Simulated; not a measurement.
# Al2H8Na2, PBEsol: a self-consistent calculation at fixed positions

Program: an electronic-structure code (development build), plane waves with its own PAW datasets. The cell is strained, with displaced atoms. It was generated, and needn't be a real material.

## Input

Lengths are in Å, energies in eV and positions fractional. Keys for the starting density, mixing and convergence are left out.

```yaml
crystal:
  lattice:
    - [0.054697, 5.234662, 0.000363]
    - [5.135957, 0.054697, 0.040084]
    - [2.550038, 2.644269, -5.777437]
  atoms:
    - { symbol: Al, position: [0.447842, 0.438638, 0.035662] }
    - { symbol: Al, position: [0.269741, 0.736041, 0.528225] }
    - { symbol: H, position: [0.324346, 0.86409, 0.658204] }
    - { symbol: H, position: [0.636719, 0.290965, 0.174613] }
    - { symbol: H, position: [0.034557, 0.423635, 0.654737] }
    - { symbol: H, position: [0.199426, 0.578656, 0.114138] }
    - { symbol: H, position: [0.471817, 0.307102, 0.859041] }
    - { symbol: H, position: [0.071411, 0.944408, 0.339488] }
    - { symbol: H, position: [0.674886, 0.803368, 0.859231] }
    - { symbol: H, position: [0.571825, 0.677856, 0.349453] }
    - { symbol: Na, position: [0.001292, 0.026177, 0.99441] }
    - { symbol: Na, position: [0.76901, 0.221, 0.505075] }
kpoints:
  mp_grid: { grid: [4, 4, 3], shift: [0.5, 0.5, 0.5] }
magnetization:
  spin_polarized: false
scf:
  occupations: { method: fermi_dirac }
  lower_state_search: "off"
hamiltonian:
  pseudopotentials: { kind: paw }
  xc: pbesol
basis:
  ecutwfc: 420
```

## Result

- Free energy: -4125.7177 eV per cell, -343.8098 eV per atom (its zero depends on the PAW datasets)
- Energy extrapolated to zero smearing: -4125.7177 eV per cell
- Valence electrons: 32
- k-points at the start of the run: 24
- Spin: not polarised

Electrons near each atom are the smooth valence density's integral over a sphere (radii in Å: Al 1.40, H 0.66, Na 1.40). The spheres may overlap, only waves up to 11 Å⁻¹ are summed, and the values aren't ionic charges.

| Atom | Electrons |
|---|---|
| Al 1 | 2.52 |
| Al 2 | 2.39 |
| H 3 | 0.76 |
| H 4 | 0.68 |
| H 5 | 0.64 |
| H 6 | 0.72 |
| H 7 | 0.70 |
| H 8 | 0.60 |
| H 9 | 0.61 |
| H 10 | 0.66 |
| Na 11 | 8.17 |
| Na 12 | 8.18 |

Long-wave Fourier components of the smooth valence density, as the integral over the cell of the density times exp(-iG·r), in electrons:

| h k l | d, Å | Re | Im |
|---|---|---|---|
| 0 0 1 | 5.797 | 0.26 | 0.48 |
| 1 0 1 | 4.771 | 4.61 | -5.77 |
| 1 0 0 | 4.770 | 5.78 | 5.11 |
| 0 1 0 | 4.722 | 6.59 | -6.79 |
| 0 1 1 | 4.668 | 4.22 | 4.19 |
| 1 1 1 | 3.705 | 0.12 | -0.69 |
| 1 -1 0 | 3.627 | -0.01 | 3.44 |
| 1 1 0 | 3.138 | 14.8 | -0.42 |
| 0 1 -1 | 3.111 | 4.01 | 3.51 |
| 1 0 2 | 3.109 | 5.83 | 5.10 |
| 1 0 -1 | 3.109 | 4.36 | -5.98 |
| 1 1 2 | 3.106 | 14.3 | -0.53 |
| 1 -1 1 | 3.090 | 13.5 | -1.95 |
| 0 1 2 | 3.065 | 6.02 | -5.43 |

This state isn't known to be the ground state.
